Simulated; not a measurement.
# In2S6, r2SCAN: a self-consistent calculation at fixed positions

Program: an electronic-structure code (development build), plane waves with its own PAW datasets. The cell is a known structure type with other elements put in, at an estimated volume. It was generated, and needn't be a real material.

## Input

Lengths are in Å, energies in eV and positions fractional. Keys for the starting density, mixing and convergence are left out.

```yaml
crystal:
  lattice:
    - [6.194892, 0.0, 0.0]
    - [-3.097446, 5.364937, 0.0]
    - [-3.097446, 1.788312, 5.4875]
  atoms:
    - { symbol: In, position: [0.0, 0.0, 0.0] }
    - { symbol: In, position: [0.5, 0.5, 0.5] }
    - { symbol: S, position: [0.8584, 0.75, 0.75] }
    - { symbol: S, position: [0.25, 0.3584, 0.75] }
    - { symbol: S, position: [0.6416, 0.1416, 0.75] }
    - { symbol: S, position: [0.1416, 0.25, 0.25] }
    - { symbol: S, position: [0.75, 0.6416, 0.25] }
    - { symbol: S, position: [0.3584, 0.8584, 0.25] }
kpoints:
  mp_grid: { grid: [4, 4, 4], shift: [0.0, 0.0, 0.5] }
magnetization:
  spin_polarized: false
scf:
  occupations: { method: fermi_dirac }
  lower_state_search: "off"
hamiltonian:
  pseudopotentials: { kind: paw }
  xc: r2scan
basis:
  ecutwfc: 500
```

## Result

- Free energy: -16651.3988 eV per cell, -2081.4249 eV per atom (its zero depends on the PAW datasets)
- Energy extrapolated to zero smearing: -16651.1938 eV per cell
- Valence electrons: 62
- k-points at the start of the run: 10
- Spin: not polarised

Electrons near each atom are the smooth valence density's integral over a sphere (radii in Å: In 1.40, S 1.32). The spheres may overlap, only waves up to 11 Å⁻¹ are summed, and the values aren't ionic charges.

| Atom | Electrons |
|---|---|
| In 1 | 12.07 |
| In 2 | 12.07 |
| S 3 | 5.25 |
| S 4 | 5.25 |
| S 5 | 5.25 |
| S 6 | 5.25 |
| S 7 | 5.25 |
| S 8 | 5.25 |

Long-wave Fourier components of the smooth valence density, as its integral over the cell times exp(-iG·r), in electrons:

| h k l | d, Å | Re | Im |
|---|---|---|---|
| 0 1 1 | 4.495 | 24.0 | 0.00 |
| 1 -1 0 | 4.495 | 24.0 | 0.00 |
| 1 0 -1 | 4.495 | 24.0 | 0.00 |
| 0 1 -1 | 3.265 | 12.8 | 0.00 |
| 1 0 1 | 3.265 | 12.8 | 0.00 |
| 1 -1 -2 | 3.265 | 12.8 | 0.00 |
| 1 -2 -1 | 3.097 | 8.14 | 0.00 |
| 1 1 0 | 3.097 | 8.14 | 0.00 |
| 2 -1 -1 | 3.097 | 8.14 | 0.00 |
| 0 0 2 | 2.744 | 0.92 | 0.00 |
| 2 -1 -2 | 2.697 | -9.31 | 0.00 |
| 1 1 1 | 2.697 | -9.31 | 0.00 |
| 1 1 -1 | 2.697 | 9.31 | 0.00 |
| 1 -2 0 | 2.697 | -9.31 | 0.00 |

This state isn't known to be the ground state.
